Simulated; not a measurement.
# WC, a composed functional: a self-consistent calculation at fixed positions

Program: an electronic-structure code (development build), plane waves with its own PAW datasets. The cell matches entry 2102253 of the Crystallography Open Database, at 1.013 times its volume per atom.

## Input

Lengths are in Å, energies in eV and positions fractional. Keys for the starting density, mixing and convergence are left out.

```yaml
crystal:
  lattice:
    - [2.91158053, 0.0, 0.0]
    - [-1.45579026, 2.52150507, 0.0]
    - [0.0, 0.0, 2.84268283]
  atoms:
    - { symbol: W, position: [0.0, 0.0, 0.0] }
    - { symbol: C, position: [0.66667, 0.33333, 0.5] }
kpoints:
  mp_grid: { grid: [7, 7, 6], shift: [0.0, 0.0, 0.0] }
magnetization:
  spin_polarized: false
scf:
  occupations: { method: gaussian, width: 0.0436 }
  lower_state_search: "off"
hamiltonian:
  pseudopotentials: { kind: paw }
  xc: { exchange: { rpw86: 0.81, slater: 0.19 }, correlation: vwn5 }
basis:
  ecutwfc: 420
```

## Result

- Free energy: -10722.4398 eV per cell, -5361.2199 eV per atom (its zero depends on the PAW datasets)
- Energy extrapolated to zero smearing: -10722.4397 eV per cell
- Valence electrons: 18
- k-points at the start of the run: 32
- Spin: not polarised

Electrons near each atom are the smooth valence density's integral over a sphere (radii in Å: W 1.40, C 1.06). The spheres may overlap, only waves up to 11 Å⁻¹ are summed, and the values aren't ionic charges.

| Atom | Electrons |
|---|---|
| W 1 | 12.95 |
| C 2 | 4.15 |

Long-wave Fourier components of the smooth valence density, as its integral over the cell times exp(-iG·r), in electrons:

| h k l | d, Å | Re | Im |
|---|---|---|---|
| 0 0 1 | 2.843 | 4.60 | 0.00 |
| 0 1 0 | 2.522 | 4.85 | -1.68 |
| 1 0 0 | 2.522 | 4.85 | 1.68 |
| 1 -1 0 | 2.522 | 4.85 | -1.68 |
| 0 1 1 | 1.886 | 3.97 | 0.98 |
| 0 1 -1 | 1.886 | 3.97 | 0.98 |
| 1 0 1 | 1.886 | 3.97 | -0.98 |
| 1 0 -1 | 1.886 | 3.97 | -0.98 |
| 1 -1 1 | 1.886 | 3.97 | 0.98 |
| 1 -1 -1 | 1.886 | 3.97 | 0.98 |
| 1 1 0 | 1.456 | 2.09 | 0.00 |
| 1 -2 0 | 1.456 | 2.09 | 0.00 |
| 2 -1 0 | 1.456 | 2.09 | 0.00 |
| 0 0 2 | 1.421 | 1.91 | 0.00 |

This state isn't known to be the ground state.
